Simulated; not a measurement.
# Hf2Si2Se2, PBE: a self-consistent calculation at fixed positions

Program: an electronic-structure code (development build), plane waves with its own PAW datasets. The cell is strained, with displaced atoms. It was generated, and needn't be a real material.

## Input

Lengths are in Å, energies in eV and positions fractional. Keys for the starting density, mixing and convergence are left out.

```yaml
crystal:
  lattice:
    - [3.780843, -0.105438, 0.016062]
    - [-0.105438, 3.530697, 0.019906]
    - [0.036814, 0.045625, 8.373773]
  atoms:
    - { symbol: Hf, position: [0.051856, 0.528759, 0.258803] }
    - { symbol: Hf, position: [0.521698, 0.978278, 0.762024] }
    - { symbol: Si, position: [0.972597, 0.971799, 0.989617] }
    - { symbol: Si, position: [0.506785, 0.52313, 0.993787] }
    - { symbol: Se, position: [0.980779, 0.520809, 0.61498] }
    - { symbol: Se, position: [0.528939, 0.986644, 0.377351] }
kpoints:
  mp_grid: { grid: [5, 5, 2], shift: [0.5, 0.0, 0.0] }
magnetization:
  spin_polarized: false
scf:
  occupations: { method: fermi_dirac }
  lower_state_search: "off"
hamiltonian:
  pseudopotentials: { kind: paw }
  xc: pbe
basis:
  ecutwfc: 420
```

## Result

- Free energy: -43657.3100 eV per cell, -7276.2183 eV per atom (its zero depends on the PAW datasets)
- Energy extrapolated to zero smearing: -43657.2936 eV per cell
- Valence electrons: 92
- k-points at the start of the run: 26
- Spin: not polarised

Electrons near each atom are the smooth valence density's integral over a sphere (radii in Å: Hf 1.40, Si 1.40, Se 1.40). The spheres may overlap, only waves up to 11 Å⁻¹ are summed, and the values aren't ionic charges.

| Atom | Electrons |
|---|---|
| Hf 1 | 23.95 |
| Hf 2 | 24.10 |
| Si 3 | 3.63 |
| Si 4 | 3.69 |
| Se 5 | 15.13 |
| Se 6 | 15.20 |

Long-wave Fourier components of the smooth valence density, as its integral over the cell times exp(-iG·r), in electrons:

| h k l | d, Å | Re | Im |
|---|---|---|---|
| 0 0 1 | 8.373 | -14.8 | -0.18 |
| 0 0 2 | 4.187 | -34.8 | 5.94 |
| 1 0 0 | 3.776 | -0.82 | 0.50 |
| 0 1 0 | 3.526 | 0.22 | 9.18 |
| 1 0 1 | 3.454 | -11.0 | -22.3 |
| 1 0 -1 | 3.430 | 5.17 | 18.8 |
| 0 1 1 | 3.263 | 3.16 | 19.2 |
| 0 1 -1 | 3.237 | 2.24 | -21.8 |
| 1 0 2 | 2.817 | 1.16 | -17.9 |
| 1 0 -2 | 2.791 | 2.04 | 24.7 |
| 0 0 3 | 2.791 | 13.3 | 1.45 |
| 0 1 2 | 2.712 | -1.24 | 16.3 |
| 0 1 -2 | 2.682 | -0.78 | -25.3 |
| 1 -1 0 | 2.655 | -48.9 | 6.85 |

This state isn't known to be the ground state.
